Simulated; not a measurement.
# Rh3F18O6, a composed functional +U: a self-consistent calculation at fixed positions

Program: an electronic-structure code (development build), plane waves with its own PAW datasets. The cell is a slab in vacuum. It was generated, and needn't be a real material.

## Input

Lengths are in Å, energies in eV and positions fractional. Keys for the starting density, mixing and convergence are left out.

```yaml
crystal:
  lattice:
    - [5.001154, 0.0, 0.0]
    - [-0.028813, 5.059707, 0.0]
    - [0.0, 0.0, 25.459429]
  atoms:
    - { symbol: Rh, position: [0.189563, 0.825065, 0.164847], spin: 1.0 }
    - { symbol: Rh, position: [0.401585, 0.636933, 0.354066], spin: 1.0 }
    - { symbol: Rh, position: [0.6086, 0.43605, 0.541855], spin: 1.0 }
    - { symbol: F, position: [0.107716, 0.285093, 0.018119], spin: 0.0 }
    - { symbol: F, position: [0.316464, 0.096298, 0.209397], spin: 0.0 }
    - { symbol: F, position: [0.512945, 0.892711, 0.397401], spin: 0.0 }
    - { symbol: F, position: [0.034182, 0.559258, 0.115583], spin: 0.0 }
    - { symbol: F, position: [0.262773, 0.364734, 0.311355], spin: 0.0 }
    - { symbol: F, position: [0.464684, 0.159761, 0.49888], spin: 0.0 }
    - { symbol: O, position: [0.629893, 0.347407, 0.082036], spin: 0.0 }
    - { symbol: O, position: [0.83741, 0.154182, 0.27155], spin: 0.0 }
    - { symbol: O, position: [0.04318, 0.972217, 0.461976], spin: 0.0 }
    - { symbol: O, position: [0.52907, 0.494458, 0.054299], spin: 0.0 }
    - { symbol: O, position: [0.736973, 0.285077, 0.244886], spin: 0.0 }
    - { symbol: O, position: [0.943588, 0.098956, 0.433548], spin: 0.0 }
    - { symbol: F, position: [0.344259, 0.98178, 0.105829], spin: 0.0 }
    - { symbol: F, position: [0.544445, 0.783232, 0.29485], spin: 0.0 }
    - { symbol: F, position: [0.771736, 0.580457, 0.483587], spin: 0.0 }
    - { symbol: F, position: [0.79418, 0.870526, 0.034305], spin: 0.0 }
    - { symbol: F, position: [0.015595, 0.665431, 0.223859], spin: 0.0 }
    - { symbol: F, position: [0.223776, 0.479783, 0.415058], spin: 0.0 }
    - { symbol: F, position: [0.485814, 0.618793, 0.17155], spin: 0.0 }
    - { symbol: F, position: [0.692596, 0.430472, 0.365127], spin: 0.0 }
    - { symbol: F, position: [0.919522, 0.237279, 0.551618], spin: 0.0 }
    - { symbol: F, position: [0.876868, 0.039427, 0.154468], spin: 0.0 }
    - { symbol: F, position: [0.094382, 0.843808, 0.344311], spin: 0.0 }
    - { symbol: F, position: [0.289827, 0.653036, 0.530733], spin: 0.0 }
kpoints:
  mp_grid: { grid: [4, 4, 1], shift: [0.5, 0.0, 0.0] }
magnetization:
  spin_polarized: true
scf:
  occupations: { method: methfessel_paxton, width: 0.011 }
hamiltonian:
  pseudopotentials: { kind: paw }
  xc: { exchange: rpw86, correlation: pbe }
  hubbard:
    projectors: all-electron-ortho-atomic
    sites: [{ species: Rh, l: d, u_eff: 2.11 }]
basis:
  ecutwfc: 420
```

## Result

- Free energy: -37404.6965 eV per cell, -1385.3591 eV per atom (its zero depends on the PAW datasets)
- Energy extrapolated to zero smearing: -37404.6965 eV per cell
- Valence electrons: 213
- k-points at the start of the run: 8
- Spin: collinear

Electrons near each atom are the smooth valence density's integral over a sphere (radii in Å: Rh 1.40, F 0.96, O 0.95). The spheres may overlap, only waves up to 11 Å⁻¹ are summed, and the values aren't ionic charges. The spin moments are the program's own, from other spheres that don't overlap.

| Atom | Electrons | Spin moment, μB |
|---|---|---|
| Rh 1 | 17.01 | 0.99 |
| Rh 2 | 17.51 | 0.99 |
| Rh 3 | 16.50 | 0.33 |
| F 4 | 6.33 | 0.73 |
| F 5 | 6.64 | 0.12 |
| F 6 | 6.71 | 0.14 |
| F 7 | 6.57 | 0.15 |
| F 8 | 6.65 | 0.13 |
| F 9 | 6.60 | 0.03 |
| O 10 | 5.97 | -0.33 |
| O 11 | 6.27 | -0.30 |
| O 12 | 6.22 | -0.31 |
| O 13 | 5.97 | -0.29 |
| O 14 | 6.27 | -0.30 |
| O 15 | 6.22 | -0.32 |
| F 16 | 6.63 | 0.16 |
| F 17 | 6.68 | 0.14 |
| F 18 | 6.64 | 0.02 |
| F 19 | 6.35 | 0.67 |
| F 20 | 6.63 | 0.14 |
| F 21 | 6.61 | 0.11 |
| F 22 | 6.66 | 0.19 |
| F 23 | 6.67 | 0.18 |
| F 24 | 6.66 | 0.11 |
| F 25 | 6.61 | 0.17 |
| F 26 | 6.64 | 0.15 |
| F 27 | 6.60 | 0.12 |

Long-wave Fourier components of the smooth valence density, as its integral over the cell times exp(-iG·r), in electrons:

| h k l | d, Å | Re | Im |
|---|---|---|---|
| 0 0 1 | 25.459 | -36.3 | -110 |
| 0 0 2 | 12.730 | 20.6 | -13.7 |
| 0 0 3 | 8.486 | -26.3 | -16.3 |
| 0 0 4 | 6.365 | -0.86 | -20.3 |
| 0 0 5 | 5.092 | -4.09 | 32.7 |
| 0 1 0 | 5.060 | -17.3 | 11.5 |
| 1 0 0 | 5.001 | -11.9 | -10.9 |
| 0 1 1 | 4.963 | 41.4 | 2.69 |
| 0 1 -1 | 4.963 | -2.08 | 7.32 |
| 1 0 1 | 4.907 | -1.64 | -2.35 |
| 1 0 -1 | 4.907 | 35.5 | -9.03 |
| 0 1 2 | 4.702 | -19.4 | -24.3 |
| 0 1 -2 | 4.702 | -9.22 | -11.6 |
| 1 0 2 | 4.655 | -1.20 | 5.22 |

This state isn't known to be the ground state.
